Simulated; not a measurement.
# Li2Ge2Cd2Se8, PBE: a self-consistent calculation at fixed positions

Program: an electronic-structure code (development build), plane waves with its own PAW datasets. The cell is a known structure type with other elements put in, then strained and with its atoms displaced. It was generated, and needn't be a real material.

## Input

Lengths are in Å, energies in eV and positions fractional. Keys for the starting density, mixing and convergence are left out.

```yaml
crystal:
  lattice:
    - [-10.248675, -0.018449, -0.300099]
    - [0.084852, -4.9008, 3.084227]
    - [0.103139, 5.028786, 3.28674]
  atoms:
    - { symbol: Li, position: [0.998919, 0.984469, 0.990957] }
    - { symbol: Li, position: [0.502301, 0.003361, 0.995535] }
    - { symbol: Ge, position: [0.750112, 0.727982, 0.301358] }
    - { symbol: Ge, position: [0.244663, 0.303014, 0.724782] }
    - { symbol: Cd, position: [0.753504, 0.382609, 0.706152] }
    - { symbol: Cd, position: [0.250094, 0.725104, 0.391153] }
    - { symbol: Se, position: [0.920901, 0.518507, 0.08174] }
    - { symbol: Se, position: [0.074572, 0.073002, 0.529155] }
    - { symbol: Se, position: [0.580778, 0.543107, 0.076663] }
    - { symbol: Se, position: [0.42306, 0.070774, 0.521949] }
    - { symbol: Se, position: [0.748793, 0.093011, 0.279601] }
    - { symbol: Se, position: [0.253077, 0.283837, 0.107857] }
    - { symbol: Se, position: [0.747918, 0.795727, 0.680471] }
    - { symbol: Se, position: [0.251037, 0.666872, 0.80058] }
kpoints:
  mp_grid: { grid: [2, 4, 4], shift: [0.0, 0.5, 0.5] }
magnetization:
  spin_polarized: false
scf:
  occupations: { method: fermi_dirac }
  lower_state_search: "off"
hamiltonian:
  pseudopotentials: { kind: paw }
  xc: pbe
basis:
  ecutwfc: 420
```

## Result

- Free energy: -69262.5192 eV per cell, -4947.3228 eV per atom (its zero depends on the PAW datasets)
- Energy extrapolated to zero smearing: -69262.3811 eV per cell
- Valence electrons: 202
- k-points at the start of the run: 16
- Spin: not polarised

Electrons near each atom are the smooth valence density's integral over a sphere (radii in Å: Li 1.40, Ge 1.40, Cd 1.40, Se 1.40). The spheres may overlap, only waves up to 11 Å⁻¹ are summed, and the values aren't ionic charges.

| Atom | Electrons |
|---|---|
| Li 1 | 2.34 |
| Li 2 | 2.35 |
| Ge 3 | 13.96 |
| Ge 4 | 14.03 |
| Cd 5 | 18.92 |
| Cd 6 | 18.97 |
| Se 7 | 15.07 |
| Se 8 | 15.20 |
| Se 9 | 15.21 |
| Se 10 | 15.07 |
| Se 11 | 15.28 |
| Se 12 | 15.12 |
| Se 13 | 15.29 |
| Se 14 | 15.50 |

Long-wave Fourier components of the smooth valence density, as its integral over the cell times exp(-iG·r), in electrons:

| h k l | d, Å | Re | Im |
|---|---|---|---|
| 1 0 0 | 10.235 | 0.33 | 0.76 |
| 0 0 1 | 5.455 | -15.5 | 0.96 |
| 0 1 0 | 5.258 | -12.9 | 3.47 |
| 2 0 0 | 5.118 | -77.8 | 0.19 |
| 0 1 -1 | 4.962 | -53.9 | 2.01 |
| 1 0 -1 | 4.920 | -10.0 | 6.36 |
| 1 -1 0 | 4.770 | 8.92 | -4.42 |
| 1 0 1 | 4.715 | 9.10 | 8.31 |
| 1 1 0 | 4.590 | -10.5 | -8.87 |
| 1 1 -1 | 4.468 | -16.8 | -0.89 |
| 1 -1 1 | 4.462 | 15.9 | 2.13 |
| 2 0 -1 | 3.832 | 15.7 | 12.4 |
| 2 -1 0 | 3.758 | 15.7 | 12.0 |
| 2 0 1 | 3.640 | 17.3 | -12.3 |

This state isn't known to be the ground state.
